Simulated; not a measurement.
# Cs2Pt4Mg, r2SCAN: a self-consistent calculation at fixed positions

Program: an electronic-structure code (development build), plane waves with its own PAW datasets. The cell is a known structure type with other elements put in, at an estimated volume. It was generated, and needn't be a real material.

## Input

Lengths are in Å, energies in eV and positions fractional. Keys for the starting density, mixing and convergence are left out.

```yaml
crystal:
  lattice:
    - [0.0, 4.71425, 0.0]
    - [4.71425, 0.0, 0.0]
    - [2.357125, 2.357125, -8.047066]
  atoms:
    - { symbol: Cs, position: [0.358, 0.358, 0.284] }
    - { symbol: Cs, position: [0.642, 0.642, 0.716] }
    - { symbol: Pt, position: [0.5, 0.0, 0.0] }
    - { symbol: Pt, position: [0.0, 0.5, 0.0] }
    - { symbol: Mg, position: [0.0, 0.0, 0.0] }
    - { symbol: Pt, position: [0.137, 0.137, 0.726] }
    - { symbol: Pt, position: [0.863, 0.863, 0.274] }
kpoints:
  mp_grid: { grid: [4, 4, 3], shift: [0.0, 0.0, 0.0] }
magnetization:
  spin_polarized: false
scf:
  occupations: { method: methfessel_paxton, width: 0.0171 }
  lower_state_search: "off"
hamiltonian:
  pseudopotentials: { kind: paw }
  xc: r2scan
basis:
  ecutwfc: 500
```

## Result

- Free energy: -63440.2174 eV per cell, -9062.8882 eV per atom (its zero depends on the PAW datasets)
- Energy extrapolated to zero smearing: -63440.2174 eV per cell
- Valence electrons: 100
- k-points at the start of the run: 17
- Spin: not polarised

Electrons near each atom are the smooth valence density's integral over a sphere (radii in Å: Cs 1.40, Pt 1.40, Mg 1.40). The spheres may overlap, only waves up to 11 Å⁻¹ are summed, and the values aren't ionic charges.

| Atom | Electrons |
|---|---|
| Cs 1 | 6.73 |
| Cs 2 | 6.73 |
| Pt 3 | 16.95 |
| Pt 4 | 16.95 |
| Mg 5 | 10.73 |
| Pt 6 | 16.94 |
| Pt 7 | 16.94 |

Long-wave Fourier components of the smooth valence density, as its integral over the cell times exp(-iG·r), in electrons:

| h k l | d, Å | Re | Im |
|---|---|---|---|
| 0 0 1 | 8.047 | 34.7 | 0.00 |
| 0 1 0 | 4.524 | 20.4 | 0.00 |
| 0 1 1 | 4.524 | 20.4 | 0.00 |
| 1 0 0 | 4.524 | 20.4 | 0.00 |
| 1 0 1 | 4.524 | 20.4 | 0.00 |
| 0 0 2 | 4.024 | 0.44 | 0.00 |
| 0 1 2 | 3.541 | -6.41 | 0.00 |
| 0 1 -1 | 3.541 | -6.41 | 0.00 |
| 1 0 2 | 3.541 | -6.41 | 0.00 |
| 1 0 -1 | 3.541 | -6.41 | 0.00 |
| 1 1 1 | 3.333 | 14.8 | 0.00 |
| 1 -1 0 | 3.333 | 14.8 | 0.00 |
| 1 1 0 | 3.080 | -19.8 | 0.00 |
| 1 1 2 | 3.080 | -19.8 | 0.00 |

This state isn't known to be the ground state.
